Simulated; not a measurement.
# Ba2F12Cr2, RPBE +U: a self-consistent calculation at fixed positions

Program: an electronic-structure code (development build), plane waves with its own PAW datasets. The cell matches entry 1525278 of the Crystallography Open Database, at 0.981 times its volume per atom.

## Input

Lengths are in Å, energies in eV and positions fractional. Keys for the starting density, mixing and convergence are left out.

```yaml
crystal:
  lattice:
    - [7.28001073, 4.2031134, 4.72684102]
    - [-3.64000536, 2.1015567, 2.36342051]
    - [0.0, -4.2031134, 2.36342051]
  atoms:
    - { symbol: Ba, position: [0.25, 0.5, 0.5] }
    - { symbol: Ba, position: [0.75, 0.5, 0.5] }
    - { symbol: F, position: [0.13, 0.897, 0.26] }
    - { symbol: F, position: [0.63, 0.897, 0.26] }
    - { symbol: F, position: [0.13, 0.26, 0.897] }
    - { symbol: F, position: [0.63, 0.26, 0.897] }
    - { symbol: F, position: [0.4485, 0.26, 0.26] }
    - { symbol: F, position: [0.9485, 0.26, 0.26] }
    - { symbol: F, position: [0.37, 0.103, 0.74] }
    - { symbol: F, position: [0.87, 0.103, 0.74] }
    - { symbol: F, position: [0.0515, 0.74, 0.74] }
    - { symbol: F, position: [0.5515, 0.74, 0.74] }
    - { symbol: F, position: [0.37, 0.74, 0.103] }
    - { symbol: F, position: [0.87, 0.74, 0.103] }
    - { symbol: Cr, position: [0.0, 0.0, 0.0], spin: 2.1 }
    - { symbol: Cr, position: [0.5, 0.0, 0.0], spin: 2.1 }
  symmetry: { detect: false, time_reversal: true }
kpoints:
  mp_grid: { grid: [2, 4, 4], shift: [0.0, 0.5, 0.5] }
magnetization:
  spin_polarized: true
scf:
  occupations: { method: fermi_dirac }
hamiltonian:
  pseudopotentials: { kind: paw }
  xc: rpbe
  hubbard:
    projectors: all-electron-ortho-atomic
    sites: [{ species: Cr, l: d, u_eff: 3.05 }]
basis:
  ecutwfc: 420
```

## Result

- Free energy: -28418.2659 eV per cell, -1776.1416 eV per atom (its zero depends on the PAW datasets)
- Energy extrapolated to zero smearing: -28418.2639 eV per cell
- Valence electrons: 132
- k-points at the start of the run: 16
- Spin: collinear
- Total spin moment of the cell: about 4.0 μB

Electrons near each atom are the smooth valence density's integral over a sphere (radii in Å: Ba 1.40, F 0.96, Cr 1.40). The spheres may overlap, only waves up to 11 Å⁻¹ are summed, and the values aren't ionic charges. The spin moments are the program's own, from other spheres that don't overlap.

| Atom | Electrons | Spin moment, μB |
|---|---|---|
| Ba 1 | 7.34 | 0.00 |
| Ba 2 | 7.34 | 0.00 |
| F 3 | 6.75 | 0.00 |
| F 4 | 6.75 | -0.01 |
| F 5 | 6.75 | 0.01 |
| F 6 | 6.75 | 0.00 |
| F 7 | 6.76 | 0.01 |
| F 8 | 6.75 | -0.01 |
| F 9 | 6.75 | -0.01 |
| F 10 | 6.75 | 0.00 |
| F 11 | 6.75 | -0.01 |
| F 12 | 6.76 | 0.01 |
| F 13 | 6.75 | 0.00 |
| F 14 | 6.75 | 0.01 |
| Cr 15 | 15.38 | 1.62 |
| Cr 16 | 15.38 | 1.62 |

Long-wave Fourier components of the smooth valence density, as its integral over the cell times exp(-iG·r), in electrons:

| h k l | d, Å | Re | Im |
|---|---|---|---|
| 2 0 0 | 4.711 | 27.6 | 0.00 |
| 0 1 0 | 4.711 | 27.6 | 0.00 |
| 0 0 1 | 4.711 | 27.6 | 0.00 |
| 1 0 -1 | 4.518 | 0.03 | 0.00 |
| 1 0 1 | 3.965 | 0.03 | 0.00 |
| 1 1 0 | 3.965 | -0.03 | 0.00 |
| 2 -1 0 | 3.640 | 22.2 | 0.00 |
| 2 0 -1 | 3.640 | 22.2 | 0.00 |
| 0 1 -1 | 3.640 | 22.2 | 0.00 |
| 3 0 0 | 3.141 | -0.08 | 0.00 |
| 1 -1 -1 | 3.141 | 0.08 | 0.00 |
| 2 0 1 | 3.090 | 28.3 | 0.00 |
| 0 1 1 | 3.090 | 28.2 | 0.00 |
| 2 1 0 | 3.090 | 28.2 | 0.00 |

This state isn't known to be the ground state.
